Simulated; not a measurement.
# B2Rh4, PBE: a self-consistent calculation at fixed positions

Program: an electronic-structure code (development build), plane waves with its own PAW datasets. The cell is a known structure type with other elements put in, at an estimated volume. It was generated, and needn't be a real material.

## Input

Lengths are in Å, energies in eV and positions fractional. Keys for the starting density, mixing and convergence are left out.

```yaml
crystal:
  lattice:
    - [-2.598181, 2.598181, 2.210875]
    - [2.598181, -2.598181, 2.210875]
    - [2.598181, 2.598181, -2.210875]
  atoms:
    - { symbol: B, position: [0.25, 0.25, 0.0] }
    - { symbol: B, position: [0.75, 0.75, 0.0] }
    - { symbol: Rh, position: [0.6677, 0.1677, 0.8354], spin: 1, spin_axis: [1.0, 0.0, 0.0] }
    - { symbol: Rh, position: [0.1677, 0.3323, 0.5], spin: 1, spin_axis: [-0.5, 0.86602, 0.0] }
    - { symbol: Rh, position: [0.3323, 0.8323, 0.1646], spin: 1, spin_axis: [-0.49999, -0.86603, 0.0] }
    - { symbol: Rh, position: [0.8323, 0.6677, 0.5], spin: 1, spin_axis: [1.0, 1.0e-05, 0.0] }
kpoints:
  mp_grid: { grid: [5, 5, 5], shift: [0.0, 0.0, 0.0] }
magnetization:
  noncollinear: true
  spin_orbit: false
scf:
  occupations: { method: methfessel_paxton, width: 0.024 }
hamiltonian:
  pseudopotentials: { kind: paw }
  xc: pbe
basis:
  ecutwfc: 420
```

## Result

- Free energy: -25923.0335 eV per cell, -4320.5056 eV per atom (its zero depends on the PAW datasets)
- Energy extrapolated to zero smearing: -25923.0335 eV per cell
- Valence electrons: 74
- k-points at the start of the run: 39
- Spin: spinor wavefunctions
- Total spin moment of the cell: about (0.5, 0.0, 0.0) μB

Electrons near each atom are the smooth valence density's integral over a sphere (radii in Å: B 1.15, Rh 1.40). The spheres may overlap, only waves up to 11 Å⁻¹ are summed, and the values aren't ionic charges. The spin moments are the program's own, under a smooth weight round each atom that overlaps its neighbours', so an atom can show some of a neighbour's spin and they needn't add up to the total.

| Atom | Electrons | Spin moment (x, y, z), μB |
|---|---|---|
| B 1 | 3.24 | 0.00, 0.00, 0.00 |
| B 2 | 3.24 | 0.00, 0.00, 0.00 |
| Rh 3 | 16.96 | 0.11, -0.01, 0.00 |
| Rh 4 | 16.96 | 0.11, -0.01, 0.00 |
| Rh 5 | 16.96 | 0.11, -0.01, 0.00 |
| Rh 6 | 16.96 | 0.11, -0.01, 0.00 |

Long-wave Fourier components of the smooth valence density, as the integral over the cell of the density times exp(-iG·r), in electrons:

| h k l | d, Å | Re | Im |
|---|---|---|---|
| 0 0 1 | 3.674 | -8.54 | 0.00 |
| 1 -1 0 | 3.674 | -8.54 | 0.00 |
| 1 -1 1 | 2.598 | -17.1 | 0.00 |
| 1 -1 -1 | 2.598 | -17.1 | 0.00 |
| 1 1 -1 | 2.211 | 29.5 | 0.00 |
| 0 1 1 | 2.057 | 20.8 | 0.00 |
| 0 1 -2 | 2.057 | -20.8 | 0.00 |
| 1 0 1 | 2.057 | -20.8 | 0.00 |
| 1 0 -2 | 2.057 | 20.8 | 0.00 |
| 1 -2 0 | 2.057 | -20.8 | 0.00 |
| 1 -2 1 | 2.057 | 20.8 | 0.00 |
| 2 -1 0 | 2.057 | 20.8 | 0.00 |
| 2 -1 -1 | 2.057 | -20.8 | 0.00 |
| 0 2 -1 | 1.894 | -6.72 | 0.00 |

This state isn't known to be the ground state.
